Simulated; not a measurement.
# Br6C2H2Bi, PBE: a self-consistent calculation at fixed positions

Program: an electronic-structure code (development build), plane waves with its own PAW datasets. The cell is a crystal's, with a point defect. It was generated, and needn't be a real material.

## Input

Lengths are in Å, energies in eV and positions fractional. Keys for the starting density, mixing and convergence are left out.

```yaml
crystal:
  lattice:
    - [3.335412, 5.773602, -0.003943]
    - [-3.337751, 5.774953, -0.052886]
    - [0.05639, -0.037803, 7.690676]
  atoms:
    - { symbol: Br, position: [0.702968, 0.940653, 0.99442] }
    - { symbol: Br, position: [0.049436, 0.637454, 0.497014] }
    - { symbol: Br, position: [0.388307, 0.683328, 0.009706] }
    - { symbol: Br, position: [0.320068, 0.034794, 0.523693] }
    - { symbol: Br, position: [0.927578, 0.373101, 0.994562] }
    - { symbol: Br, position: [0.647431, 0.312841, 0.50615] }
    - { symbol: C, position: [0.653821, 0.685749, 0.095505] }
    - { symbol: C, position: [0.30847, 0.35667, 0.593776] }
    - { symbol: H, position: [0.692175, 0.632617, 0.2404] }
    - { symbol: H, position: [0.335449, 0.339148, 0.738781] }
    - { symbol: Bi, position: [0.060028, 0.622205, 0.173173] }
kpoints:
  mp_grid: { grid: [3, 3, 3], shift: [0.0, 0.5, 0.5] }
magnetization:
  spin_polarized: false
scf:
  occupations: { method: fermi_dirac }
  lower_state_search: "off"
hamiltonian:
  pseudopotentials: { kind: paw }
  xc: pbe
basis:
  ecutwfc: 420
```

## Result

- Free energy: -29622.0256 eV per cell, -2692.9114 eV per atom (its zero depends on the PAW datasets)
- Energy extrapolated to zero smearing: -29621.9407 eV per cell
- Valence electrons: 67
- k-points at the start of the run: 14
- Spin: not polarised

Electrons near each atom are the smooth valence density's integral over a sphere (radii in Å: Br 1.40, C 1.06, H 0.66, Bi 1.40). The spheres may overlap, only waves up to 11 Å⁻¹ are summed, and the values aren't ionic charges.

| Atom | Electrons |
|---|---|
| Br 1 | 6.16 |
| Br 2 | 6.29 |
| Br 3 | 6.31 |
| Br 4 | 5.99 |
| Br 5 | 6.16 |
| Br 6 | 5.97 |
| C 7 | 3.91 |
| C 8 | 3.71 |
| H 9 | 0.78 |
| H 10 | 0.82 |
| Bi 11 | 12.97 |

Long-wave Fourier components of the smooth valence density, as its integral over the cell times exp(-iG·r), in electrons:

| h k l | d, Å | Re | Im |
|---|---|---|---|
| 0 0 1 | 7.690 | 6.00 | -10.7 |
| 0 1 0 | 5.778 | -14.3 | 9.65 |
| 1 0 0 | 5.777 | 6.05 | -2.85 |
| 1 1 0 | 5.774 | -9.60 | 9.86 |
| 0 1 -1 | 4.659 | -15.3 | 4.97 |
| 1 1 -1 | 4.639 | -7.47 | -7.88 |
| 1 0 1 | 4.636 | 4.79 | -0.87 |
| 1 0 -1 | 4.601 | 3.10 | 17.0 |
| 1 1 1 | 4.596 | 2.92 | -0.94 |
| 0 1 1 | 4.581 | 7.83 | 20.0 |
| 0 0 2 | 3.845 | 18.8 | -14.8 |
| 1 -1 0 | 3.336 | -11.1 | -2.62 |
| 1 2 0 | 3.335 | -5.78 | -9.40 |
| 2 1 0 | 3.334 | -3.54 | 10.6 |

This state isn't known to be the ground state.
